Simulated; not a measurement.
# VO4Eu2, PBE +U: a self-consistent calculation at fixed positions

Program: an electronic-structure code (development build), plane waves with its own PAW datasets. The cell matches entry 1532250 of the Crystallography Open Database, at 1.007 times its volume per atom.

## Input

Lengths are in Å, energies in eV and positions fractional. Keys for the starting density, mixing and convergence are left out.

```yaml
crystal:
  lattice:
    - [-1.93215622, 1.93215622, 6.24254364]
    - [1.93215622, -1.93215622, 6.24254364]
    - [1.93215622, 1.93215622, -6.24254364]
  atoms:
    - { symbol: V, position: [0.0, 0.0, 0.0], spin: -2.0 }
    - { symbol: O, position: [0.5, 0.0, 0.5] }
    - { symbol: O, position: [0.0, 0.5, 0.5] }
    - { symbol: O, position: [0.146, 0.146, 0.0] }
    - { symbol: O, position: [0.854, 0.854, 0.0] }
    - { symbol: Eu, position: [0.354, 0.354, 0.0], spin: 7.0 }
    - { symbol: Eu, position: [0.646, 0.646, 0.0], spin: 7.0 }
kpoints:
  mp_grid: { grid: [5, 5, 7], shift: [0.0, 0.0, 0.5] }
magnetization:
  spin_polarized: true
scf:
  occupations: { method: fermi_dirac }
  lower_state_search: "off"
hamiltonian:
  pseudopotentials: { kind: paw }
  xc: pbe
  hubbard:
    projectors: all-electron-ortho-atomic
    sites:
      - { species: Eu, l: f, u_eff: 7.09 }
      - { species: V, l: d, u_eff: 2.82 }
basis:
  ecutwfc: 420
```

## Result

- Free energy: -22720.5806 eV per cell, -3245.7972 eV per atom (its zero depends on the PAW datasets)
- Energy extrapolated to zero smearing: -22720.5787 eV per cell
- Valence electrons: 71
- k-points at the start of the run: 54
- Spin: collinear
- Total spin moment of the cell: about 13.0 μB

Electrons near each atom are the smooth valence density's integral over a sphere (radii in Å: V 1.40, O 0.95, Eu 1.40). The spheres may overlap, only waves up to 11 Å⁻¹ are summed, and the values aren't ionic charges. The spin moments are the program's own, from other spheres that don't overlap.

| Atom | Electrons | Spin moment, μB |
|---|---|---|
| V 1 | 13.82 | -0.73 |
| O 2 | 5.78 | -0.05 |
| O 3 | 5.78 | -0.05 |
| O 4 | 5.71 | -0.01 |
| O 5 | 5.71 | -0.01 |
| Eu 6 | 14.90 | 6.79 |
| Eu 7 | 14.90 | 6.79 |

Long-wave Fourier components of the smooth valence density, as its integral over the cell times exp(-iG·r), in electrons:

| h k l | d, Å | Re | Im |
|---|---|---|---|
| 1 1 -1 | 6.242 | 12.3 | 0.00 |
| 1 0 -1 | 3.692 | 1.43 | 0.00 |
| 0 1 0 | 3.692 | 1.43 | 0.00 |
| 0 1 -1 | 3.692 | 1.43 | 0.00 |
| 1 0 0 | 3.692 | 1.43 | 0.00 |
| 2 2 -2 | 3.121 | -7.94 | 0.00 |
| 2 1 -2 | 2.832 | 17.0 | 0.00 |
| 1 2 -2 | 2.832 | 17.0 | 0.00 |
| 1 2 -1 | 2.832 | 17.0 | 0.00 |
| 2 1 -1 | 2.832 | 17.0 | 0.00 |
| 1 -1 0 | 2.732 | 25.8 | 0.00 |
| 0 0 1 | 2.732 | 25.8 | 0.00 |
| 1 1 -2 | 2.503 | -7.29 | 0.00 |
| 2 0 -1 | 2.503 | -7.29 | 0.00 |

This state isn't known to be the ground state.
